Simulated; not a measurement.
# WBr, LDA +U: a self-consistent calculation at fixed positions

Program: an electronic-structure code (development build), plane waves with its own PAW datasets. The cell is a known structure type with other elements put in, then strained and with its atoms displaced. It was generated, and needn't be a real material.

## Input

Lengths are in Å, energies in eV and positions fractional. Keys for the starting density, mixing and convergence are left out.

```yaml
crystal:
  lattice:
    - [-0.009894, 3.195965, 3.189648]
    - [3.169037, 0.024821, 3.154933]
    - [3.18609, 3.178304, 0.007768]
  atoms:
    - { symbol: W, position: [0.982417, 0.976721, 0.085111] }
    - { symbol: Br, position: [0.540852, 0.522349, 0.481896] }
kpoints:
  mp_grid: { grid: [5, 5, 5], shift: [0.0, 0.5, 0.0] }
magnetization:
  spin_polarized: true
  magnetic_field: 3.65
scf:
  occupations: { method: fermi_dirac, width: 0.025 }
hamiltonian:
  pseudopotentials: { kind: paw }
  xc: lda
  hubbard:
    projectors: all-electron-ortho-atomic
    sites: [{ species: W, l: d, u: 3.29, j: 0.87 }]
basis:
  ecutwfc: 420
```

## Result

- Free energy: -12816.7379 eV per cell, -6408.3690 eV per atom (its zero depends on the PAW datasets)
- Energy extrapolated to zero smearing: -12816.7366 eV per cell
- Valence electrons: 21
- k-points at the start of the run: 63
- Spin: collinear
- Total spin moment of the cell: about 4.9 μB

Electrons near each atom are the smooth valence density's integral over a sphere (radii in Å: W 1.40, Br 1.40). The spheres may overlap, only waves up to 11 Å⁻¹ are summed, and the values aren't ionic charges. The spin moments are the program's own, from other spheres that don't overlap.

| Atom | Electrons | Spin moment, μB |
|---|---|---|
| W 1 | 11.96 | 3.33 |
| Br 2 | 5.98 | 0.02 |

Eigenvalues of the Hubbard occupation matrices (spin up; spin down):

- W 1 5d: 0.79 0.87 0.98 0.99 0.99; 0.01 0.02 0.02 0.06 0.07

Long-wave Fourier components of the smooth valence density, as its integral over the cell times exp(-iG·r), in electrons:

| h k l | d, Å | Re | Im |
|---|---|---|---|
| 1 0 0 | 3.690 | 5.15 | 1.97 |
| 1 1 1 | 3.675 | 4.88 | -1.36 |
| 0 0 1 | 3.663 | 3.85 | -4.97 |
| 0 1 0 | 3.637 | 4.99 | 1.83 |
| 0 1 1 | 3.182 | 10.3 | -3.05 |
| 1 0 1 | 3.175 | 10.2 | -3.65 |
| 1 1 0 | 3.168 | 10.4 | 0.80 |
| 2 1 1 | 2.258 | 6.13 | -1.52 |
| 1 0 -1 | 2.255 | 5.25 | 2.58 |
| 1 1 2 | 2.250 | 4.72 | -3.86 |
| 1 -1 0 | 2.245 | 6.27 | -0.33 |
| 1 2 1 | 2.236 | 6.12 | -1.18 |
| 0 1 -1 | 2.228 | 5.04 | 2.81 |
| 1 -1 -1 | 1.923 | 2.71 | 1.93 |

This state isn't known to be the ground state.
